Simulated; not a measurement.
# Cr2O2Br2, a composed functional: a self-consistent calculation at fixed positions

Program: an electronic-structure code (development build), plane waves with its own PAW datasets. The cell is strained, with displaced atoms. It was generated, and needn't be a real material.

## Input

Lengths are in Å, energies in eV and positions fractional. Keys for the starting density, mixing and convergence are left out.

```yaml
crystal:
  lattice:
    - [3.903919, 0.011527, -0.000891]
    - [0.009644, 3.290863, -0.005435]
    - [-0.001927, -0.014058, 8.399029]
  atoms:
    - { symbol: Cr, position: [0.229005, 0.280075, 0.120451], spin: 3.0 }
    - { symbol: Cr, position: [0.759738, 0.757736, 0.887456], spin: 3.0 }
    - { symbol: O, position: [0.269157, 0.795165, 0.977225] }
    - { symbol: O, position: [0.69608, 0.265364, 0.056639] }
    - { symbol: Br, position: [0.284091, 0.736282, 0.303536] }
    - { symbol: Br, position: [0.804307, 0.165338, 0.679186] }
kpoints:
  mp_grid: { grid: [3, 3, 1], shift: [0, 0, 0] }
magnetization:
  spin_polarized: true
scf:
  occupations: { method: cold, width: 0.2212 }
hamiltonian:
  pseudopotentials: { kind: paw }
  xc:
    exchange: pbe
    correlation: pbe
    exx: { coeff: 0.206, omega: 0.128 }
basis:
  ecutwfc: 420
```

## Result

The hybrid ran on the mesh above. Its free energy and density were then corrected to a 5×6×2 mesh, by adding the change that a PBE run showed between the two meshes.

- Free energy: -13460.4631 eV per cell, -2243.4105 eV per atom (its zero depends on the PAW datasets)
- Valence electrons: 54
- k-points at the start of the run: 5
- Spin: collinear
- Total spin moment of the cell: about 6.0 μB

Electrons near each atom are the smooth valence density's integral over a sphere (radii in Å: Cr 1.40, O 0.95, Br 1.40). The spheres may overlap, only waves up to 11 Å⁻¹ are summed, and the values aren't ionic charges. The spin moments are the program's own, from other spheres that don't overlap.

| Atom | Electrons | Spin moment, μB |
|---|---|---|
| Cr 1 | 14.01 | 2.36 |
| Cr 2 | 13.36 | 2.58 |
| O 3 | 5.73 | -0.03 |
| O 4 | 5.70 | -0.05 |
| Br 5 | 6.40 | 0.00 |
| Br 6 | 6.25 | -0.01 |

Long-wave Fourier components of the smooth valence density, as its integral over the cell times exp(-iG·r), in electrons:

| h k l | d, Å | Re | Im |
|---|---|---|---|
| 0 0 1 | 8.399 | 25.9 | -1.97 |
| 0 0 2 | 4.199 | 4.95 | -2.77 |
| 1 0 0 | 3.904 | 0.23 | -0.38 |
| 1 0 -1 | 3.541 | 16.8 | -2.23 |
| 1 0 1 | 3.539 | -18.7 | 1.42 |
| 0 1 0 | 3.291 | 0.95 | 0.46 |
| 0 1 -1 | 3.067 | 8.80 | -2.94 |
| 0 1 1 | 3.061 | -10.1 | 4.12 |
| 1 0 -2 | 2.860 | 8.87 | 1.07 |
| 1 0 2 | 2.859 | -12.0 | -0.51 |
| 0 0 3 | 2.800 | 0.11 | -0.47 |
| 0 1 -2 | 2.594 | 23.1 | -0.63 |
| 0 1 2 | 2.586 | -22.6 | 2.68 |
| 1 1 0 | 2.523 | -5.07 | 0.97 |

This state isn't known to be the ground state.
